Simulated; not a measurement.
# Ti2I2, r2SCAN0: a self-consistent calculation at fixed positions

Program: an electronic-structure code (development build), plane waves with its own PAW datasets. The cell is a known structure type with other elements put in, at an estimated volume. It was generated, and needn't be a real material.

## Input

Lengths are in Å, energies in eV and positions fractional. Keys for the starting density, mixing and convergence are left out.

```yaml
crystal:
  lattice:
    - [3.815736, 0.0, 0.0]
    - [-1.907868, 3.304528, 0.0]
    - [0.0, 0.0, 7.469661]
  atoms:
    - { symbol: Ti, position: [0.3333, 0.6667, 0.25] }
    - { symbol: Ti, position: [0.6666, 0.3333, 0.75] }
    - { symbol: I, position: [0.0, 0.0, 0.0] }
    - { symbol: I, position: [0.0, 0.0, 0.5] }
kpoints:
  mp_grid: { grid: [3, 3, 1], shift: [0, 0, 0] }
magnetization:
  spin_polarized: false
scf:
  occupations: { method: fermi_dirac }
hamiltonian:
  pseudopotentials: { kind: paw }
  xc: r2scan0
basis:
  ecutwfc: 500
```

## Result

The hybrid ran on the mesh above. Its free energy and density were then corrected to a 5×5×3 mesh, by adding the change that an r2SCAN run showed between the two meshes.

- Free energy: -20060.7436 eV per cell, -5015.1859 eV per atom (its zero depends on the PAW datasets)
- Valence electrons: 58
- k-points at the start of the run: 4
- Spin: not polarised

Electrons near each atom are the smooth valence density's integral over a sphere (radii in Å: Ti 1.40, I 1.40). The spheres may overlap, only waves up to 11 Å⁻¹ are summed, and the values aren't ionic charges.

| Atom | Electrons |
|---|---|
| Ti 1 | 10.69 |
| Ti 2 | 10.69 |
| I 3 | 15.26 |
| I 4 | 15.26 |

Long-wave Fourier components of the smooth valence density, as its integral over the cell times exp(-iG·r), in electrons:

| h k l | d, Å | Re | Im |
|---|---|---|---|
| 0 0 2 | 3.735 | 6.80 | 0.00 |
| 0 1 0 | 3.304 | 13.9 | 0.00 |
| 1 0 0 | 3.304 | 13.9 | 0.00 |
| 1 -1 0 | 3.304 | 13.9 | 0.00 |
| 0 1 1 | 3.022 | 12.5 | 0.00 |
| 0 1 -1 | 3.022 | -12.5 | 0.00 |
| 1 0 1 | 3.022 | -12.5 | 0.00 |
| 1 0 -1 | 3.022 | 12.5 | 0.00 |
| 1 -1 1 | 3.022 | 12.5 | 0.00 |
| 1 -1 -1 | 3.022 | -12.5 | 0.00 |
| 0 1 2 | 2.475 | 22.9 | 0.00 |
| 0 1 -2 | 2.475 | 22.9 | 0.00 |
| 1 0 2 | 2.475 | 22.9 | 0.00 |
| 1 0 -2 | 2.475 | 22.9 | 0.00 |

This state isn't known to be the ground state.
